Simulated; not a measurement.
# Th2Br8, r2SCAN: a self-consistent calculation at fixed positions

Program: an electronic-structure code (development build), plane waves with its own PAW datasets. The cell is strained, with displaced atoms. It was generated, and needn't be a real material.

## Input

Lengths are in Å, energies in eV and positions fractional. Keys for the starting density, mixing and convergence are left out.

```yaml
crystal:
  lattice:
    - [-4.406071, 4.339751, 3.939689]
    - [4.456159, -4.230418, 3.87286]
    - [4.483788, 4.308135, -3.816361]
  atoms:
    - { symbol: Th, position: [0.990778, 0.995355, 0.982788] }
    - { symbol: Th, position: [0.765417, 0.260315, 0.496818] }
    - { symbol: Br, position: [0.205579, 0.925165, 0.282852] }
    - { symbol: Br, position: [0.669234, 0.884435, 0.207595] }
    - { symbol: Br, position: [0.610868, 0.898249, 0.704728] }
    - { symbol: Br, position: [0.648443, 0.416765, 0.753593] }
    - { symbol: Br, position: [0.555539, 0.33672, 0.215224] }
    - { symbol: Br, position: [0.088904, 0.792561, 0.714798] }
    - { symbol: Br, position: [0.109631, 0.32668, 0.773562] }
    - { symbol: Br, position: [0.070513, 0.353936, 0.275342] }
kpoints:
  mp_grid: { grid: [3, 3, 3], shift: [0.5, 0.5, 0.5] }
magnetization:
  spin_polarized: false
scf:
  occupations: { method: fermi_dirac }
  lower_state_search: "off"
hamiltonian:
  pseudopotentials: { kind: paw }
  xc: r2scan
basis:
  ecutwfc: 500
```

## Result

- Free energy: -48847.6859 eV per cell, -4884.7686 eV per atom (its zero depends on the PAW datasets)
- Energy extrapolated to zero smearing: -48847.6859 eV per cell
- Valence electrons: 80
- k-points at the start of the run: 14
- Spin: not polarised

Electrons near each atom are the smooth valence density's integral over a sphere (radii in Å: Th 1.40, Br 1.40). The spheres may overlap, only waves up to 11 Å⁻¹ are summed, and the values aren't ionic charges.

| Atom | Electrons |
|---|---|
| Th 1 | 8.72 |
| Th 2 | 8.88 |
| Br 3 | 6.26 |
| Br 4 | 6.24 |
| Br 5 | 6.26 |
| Br 6 | 6.30 |
| Br 7 | 6.31 |
| Br 8 | 6.25 |
| Br 9 | 6.35 |
| Br 10 | 6.26 |

Long-wave Fourier components of the smooth valence density, as its integral over the cell times exp(-iG·r), in electrons:

| h k l | d, Å | Re | Im |
|---|---|---|---|
| 0 0 1 | 6.269 | -1.32 | 0.78 |
| 1 -1 0 | 6.160 | -1.11 | 0.46 |
| 0 1 0 | 5.918 | 9.37 | -10.2 |
| 1 0 0 | 5.878 | 9.29 | 9.59 |
| 1 0 -1 | 5.846 | 7.77 | -9.12 |
| 0 1 -1 | 5.716 | 10.6 | 9.26 |
| 1 -1 -1 | 4.469 | 14.7 | 0.79 |
| 1 -1 1 | 4.322 | 14.4 | 0.61 |
| 1 1 -1 | 3.905 | 0.46 | 1.32 |
| 0 1 1 | 3.594 | 1.47 | 1.11 |
| 1 0 1 | 3.546 | 1.34 | -0.88 |
| 1 0 -2 | 3.525 | 0.14 | -0.67 |
| 2 -1 -1 | 3.522 | 0.58 | -0.10 |
| 1 -2 0 | 3.517 | 1.98 | -0.27 |

This state isn't known to be the ground state.
